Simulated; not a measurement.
# OH2, r2SCAN: a self-consistent calculation at fixed positions

Program: an electronic-structure code (development build), plane waves with its own PAW datasets. The system is an isolated atom, molecule or cluster in a periodic box.

## Input

Lengths are in Å, energies in eV and positions fractional. Keys for the starting density, mixing and convergence are left out.

```yaml
crystal:
  lattice:
    - [11.684049, 0.0, 0.0]
    - [0.0, 11.008347, 0.0]
    - [0.0, 0.0, 11.291213]
  atoms:
    - { symbol: O, position: [0.47640065, 0.468697973, 0.520755783] }
    - { symbol: H, position: [0.44159263, 0.531302027, 0.456956205] }
    - { symbol: H, position: [0.55840737, 0.515538005, 0.543043795] }
kpoints:
  mp_grid: { grid: [1, 1, 1], shift: [0.0, 0.0, 0.0] }
magnetization:
  spin_polarized: false
scf:
  occupations: { method: fixed }
  lower_state_search: "off"
hamiltonian:
  pseudopotentials: { kind: paw }
  xc: r2scan
basis:
  ecutwfc: 500
```

## Result

- Free energy: -599.6639 eV per cell, -199.8880 eV per atom (its zero depends on the PAW datasets)
- Valence electrons: 8
- k-points at the start of the run: 1
- Spin: not polarised

Electrons near each atom are the smooth valence density's integral over a sphere (radii in Å: O 0.95, H 0.66). The spheres may overlap, only waves up to 11 Å⁻¹ are summed, and the values aren't ionic charges.

| Atom | Electrons |
|---|---|
| O 1 | 5.74 |
| H 2 | 0.82 |
| H 3 | 0.75 |

Long-wave Fourier components of the smooth valence density, as its integral over the cell times exp(-iG·r), in electrons:

| h k l | d, Å | Re | Im |
|---|---|---|---|
| 1 0 0 | 11.684 | -7.64 | -0.94 |
| 0 0 1 | 11.291 | -7.67 | 0.83 |
| 0 1 0 | 11.008 | -7.62 | -1.04 |
| 1 0 1 | 8.119 | 7.35 | 0.11 |
| 1 0 -1 | 8.119 | 7.30 | 1.71 |
| 1 1 0 | 8.012 | 7.13 | 1.91 |
| 1 -1 0 | 8.012 | 7.42 | -0.12 |
| 0 1 1 | 7.882 | 7.46 | 0.22 |
| 0 1 -1 | 7.882 | 7.15 | 1.81 |
| 1 1 1 | 6.534 | -7.01 | -1.12 |
| 1 1 -1 | 6.534 | -6.66 | -2.57 |
| 1 -1 1 | 6.534 | -7.00 | 0.92 |
| 1 -1 -1 | 6.534 | -7.25 | -0.68 |
| 2 0 0 | 5.842 | 6.66 | 1.73 |

This state isn't known to be the ground state.
